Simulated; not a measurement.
# O10Sr2CsTa3, r2SCAN: a self-consistent calculation at fixed positions

Program: an electronic-structure code (development build), plane waves with its own PAW datasets. The cell is strained, with displaced atoms. It was generated, and needn't be a real material.

## Input

Lengths are in Å, energies in eV and positions fractional. Keys for the starting density, mixing and convergence are left out.

```yaml
crystal:
  lattice:
    - [3.99235489, 2.789e-05, 0.00047938]
    - [2.789e-05, 3.9930239, -0.0001565]
    - [0.00191014, -0.00062357, 15.91026079]
  atoms:
    - { symbol: O, position: [0.01041997, 0.50714812, 0.25435738] }
    - { symbol: O, position: [0.49492485, 0.99825162, 0.25825349] }
    - { symbol: O, position: [0.99477873, 0.52229358, 0.74534419] }
    - { symbol: O, position: [0.50897351, 0.99279347, 0.74150099] }
    - { symbol: Sr, position: [0.50032896, 0.49693848, 0.14241311] }
    - { symbol: Sr, position: [0.50164574, 0.50034094, 0.85554996] }
    - { symbol: O, position: [0.00449508, 0.99811523, 0.3956664] }
    - { symbol: O, position: [0.99214462, 0.98806886, 0.60524651] }
    - { symbol: Cs, position: [0.47679836, 0.49148317, 0.50069796] }
    - { symbol: Ta, position: [0.00611566, 0.99155886, 0.28138081] }
    - { symbol: Ta, position: [0.99895646, 0.99474027, 0.71778944] }
    - { symbol: O, position: [0.99547076, 0.01075049, 0.12634131] }
    - { symbol: O, position: [0.98242203, 0.99668618, 0.87675621] }
    - { symbol: O, position: [0.00965, 0.47956334, 0.00033282] }
    - { symbol: O, position: [0.50590967, 0.99780967, 0.99946688] }
    - { symbol: Ta, position: [0.0112128, 0.99252552, 0.99655844] }
kpoints:
  mp_grid: { grid: [5, 5, 2], shift: [0.0, 0.0, 0.0] }
magnetization:
  spin_polarized: false
scf:
  occupations: { method: fermi_dirac, width: 0.1324 }
  lower_state_search: "off"
hamiltonian:
  pseudopotentials: { kind: paw }
  xc: r2scan
basis:
  ecutwfc: 500
```

## Result

- Free energy: -48339.3640 eV per cell, -3021.2103 eV per atom (its zero depends on the PAW datasets)
- Energy extrapolated to zero smearing: -48339.3639 eV per cell
- Valence electrons: 128
- k-points at the start of the run: 26
- Spin: not polarised

Electrons near each atom are the smooth valence density's integral over a sphere (radii in Å: O 0.95, Sr 1.40, Cs 1.40, Ta 1.40). The spheres may overlap, only waves up to 11 Å⁻¹ are summed, and the values aren't ionic charges.

| Atom | Electrons |
|---|---|
| O 1 | 5.79 |
| O 2 | 5.79 |
| O 3 | 5.80 |
| O 4 | 5.79 |
| Sr 5 | 7.99 |
| Sr 6 | 8.00 |
| O 7 | 5.71 |
| O 8 | 5.73 |
| Cs 9 | 6.67 |
| Ta 10 | 11.72 |
| Ta 11 | 11.83 |
| O 12 | 5.70 |
| O 13 | 5.77 |
| O 14 | 5.82 |
| O 15 | 5.82 |
| Ta 16 | 11.87 |

Long-wave Fourier components of the smooth valence density, as the integral over the cell of the density times exp(-iG·r), in electrons:

| h k l | d, Å | Re | Im |
|---|---|---|---|
| 0 0 1 | 15.910 | 20.9 | 0.27 |
| 0 0 2 | 7.955 | -14.7 | 0.20 |
| 0 0 3 | 5.303 | 11.9 | 0.73 |
| 0 1 0 | 3.993 | 29.0 | 1.65 |
| 1 0 0 | 3.992 | 29.0 | -0.78 |
| 0 0 4 | 3.978 | 24.7 | 1.10 |
| 0 1 -1 | 3.873 | 2.07 | -0.87 |
| 0 1 1 | 3.873 | -0.25 | -0.64 |
| 1 0 1 | 3.873 | -0.61 | 0.48 |
| 1 0 -1 | 3.872 | 3.21 | 0.47 |
| 0 1 -2 | 3.569 | -4.92 | -2.54 |
| 0 1 2 | 3.569 | -5.49 | -1.76 |
| 1 0 2 | 3.569 | -5.11 | -0.73 |
| 1 0 -2 | 3.568 | -5.40 | -1.18 |

This state isn't known to be the ground state.
